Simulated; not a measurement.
# AlTiCu2, PBE with spin-orbit coupling: a self-consistent calculation at fixed positions

Program: an electronic-structure code (development build), plane waves with its own PAW datasets. The cell matches entry 1541231 of the Crystallography Open Database, at 1.005 times its volume per atom.

## Input

Lengths are in Å, energies in eV and positions fractional. Keys for the starting density, mixing and convergence are left out.

```yaml
crystal:
  lattice:
    - [0.0, 3.016504, 3.016504]
    - [3.016504, 0.0, 3.016504]
    - [3.016504, 3.016504, 0.0]
  atoms:
    - { symbol: Al, position: [0.0, 0.0, 0.0] }
    - { symbol: Ti, position: [0.5, 0.5, 0.5], spin: 1, spin_axis: [0.70711, 0.70711, 0.0] }
    - { symbol: Cu, position: [0.25, 0.25, 0.25], spin: 1, spin_axis: [0.70711, 0.70711, 0.0] }
    - { symbol: Cu, position: [0.75, 0.75, 0.75], spin: 1, spin_axis: [0.70711, 0.70711, 0.0] }
kpoints:
  mp_grid: { grid: [5, 5, 5], shift: [0.0, 0.0, 0.0] }
magnetization:
  noncollinear: true
  spin_orbit: true
scf:
  occupations: { method: fermi_dirac }
hamiltonian:
  pseudopotentials: { kind: paw_fr }
  xc: pbe
basis:
  ecutwfc: 420
```

## Result

- Free energy: -16289.5940 eV per cell, -4072.3985 eV per atom (its zero depends on the PAW datasets)
- Energy extrapolated to zero smearing: -16289.5679 eV per cell
- Valence electrons: 53
- k-points at the start of the run: 27
- Spin: spinor wavefunctions, with every site's spin moment under 0.01 μB

Electrons near each atom are the smooth valence density's integral over a sphere (radii in Å: Al 1.40, Ti 1.40, Cu 1.40). The spheres may overlap, only waves up to 11 Å⁻¹ are summed, and the values aren't ionic charges.

| Atom | Electrons |
|---|---|
| Al 1 | 2.39 |
| Ti 2 | 11.06 |
| Cu 3 | 18.81 |
| Cu 4 | 18.81 |

Long-wave Fourier components of the smooth valence density, as its integral over the cell times exp(-iG·r), in electrons:

| h k l | d, Å | Re | Im |
|---|---|---|---|
| 0 1 0 | 3.483 | -7.24 | 0.00 |
| 1 0 0 | 3.483 | -7.24 | 0.00 |
| 0 0 1 | 3.483 | -7.24 | 0.00 |
| 1 1 1 | 3.483 | -7.24 | 0.00 |
| 0 1 1 | 3.017 | -21.4 | 0.00 |
| 1 0 1 | 3.017 | -21.4 | 0.00 |
| 1 1 0 | 3.017 | -21.4 | 0.00 |
| 1 -1 0 | 2.133 | 28.9 | 0.00 |
| 0 1 -1 | 2.133 | 28.9 | 0.00 |
| 1 0 -1 | 2.133 | 28.9 | 0.00 |
| 1 2 1 | 2.133 | 28.9 | 0.00 |
| 2 1 1 | 2.133 | 28.9 | 0.00 |
| 1 1 2 | 2.133 | 28.9 | 0.00 |
| 0 2 1 | 1.819 | -4.40 | 0.00 |

This state isn't known to be the ground state.
